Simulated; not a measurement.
# Lu2Ga2Au2, PBE: a self-consistent calculation at fixed positions

Program: an electronic-structure code (development build), plane waves with its own PAW datasets. The cell is a known structure type with other elements put in, then strained and with its atoms displaced. It was generated, and needn't be a real material.

## Input

Lengths are in Å, energies in eV and positions fractional. Keys for the starting density, mixing and convergence are left out.

```yaml
crystal:
  lattice:
    - [2.192974, 3.739912, 0.006957]
    - [-2.146807, 3.713257, 0.004958]
    - [0.003349, 0.011529, 7.250696]
  atoms:
    - { symbol: Lu, position: [0.010539, 0.004443, 0.004678] }
    - { symbol: Lu, position: [0.99733, 0.998288, 0.500394] }
    - { symbol: Ga, position: [0.352883, 0.323714, 0.294208] }
    - { symbol: Ga, position: [0.336631, 0.327149, 0.71382] }
    - { symbol: Au, position: [0.666613, 0.672432, 0.224601] }
    - { symbol: Au, position: [0.669342, 0.665037, 0.784479] }
kpoints:
  mp_grid: { grid: [5, 5, 3], shift: [0.0, 0.0, 0.0] }
magnetization:
  spin_polarized: false
scf:
  occupations: { method: fermi_dirac }
  lower_state_search: "off"
hamiltonian:
  pseudopotentials: { kind: paw }
  xc: pbe
basis:
  ecutwfc: 420
```

## Result

- Free energy: -63333.7566 eV per cell, -10555.6261 eV per atom (its zero depends on the PAW datasets)
- Energy extrapolated to zero smearing: -63333.6888 eV per cell
- Valence electrons: 114
- k-points at the start of the run: 38
- Spin: not polarised

Electrons near each atom are the smooth valence density's integral over a sphere (radii in Å: Lu 1.40, Ga 1.40, Au 1.40). The spheres may overlap, only waves up to 11 Å⁻¹ are summed, and the values aren't ionic charges.

| Atom | Electrons |
|---|---|
| Lu 1 | 22.86 |
| Lu 2 | 22.86 |
| Ga 3 | 12.38 |
| Ga 4 | 12.34 |
| Au 5 | 18.08 |
| Au 6 | 18.07 |

Long-wave Fourier components of the smooth valence density, as its integral over the cell times exp(-iG·r), in electrons:

| h k l | d, Å | Re | Im |
|---|---|---|---|
| 0 0 1 | 7.251 | 0.43 | -0.65 |
| 1 0 0 | 3.770 | 13.4 | 6.34 |
| 0 1 0 | 3.730 | 15.6 | 5.67 |
| 1 1 0 | 3.726 | 14.2 | -7.08 |
| 0 0 2 | 3.625 | -4.76 | 1.12 |
| 1 0 1 | 3.348 | 0.95 | 7.14 |
| 1 0 -1 | 3.342 | -0.27 | 6.16 |
| 1 1 1 | 3.319 | 0.05 | -11.3 |
| 0 1 1 | 3.318 | 0.26 | 6.57 |
| 0 1 -1 | 3.316 | -0.55 | 8.90 |
| 1 1 -1 | 3.310 | -0.51 | -9.68 |
| 1 0 2 | 2.616 | 48.2 | -7.30 |
| 1 0 -2 | 2.610 | 49.4 | -2.82 |
| 1 1 2 | 2.603 | 48.0 | 0.71 |

This state isn't known to be the ground state.
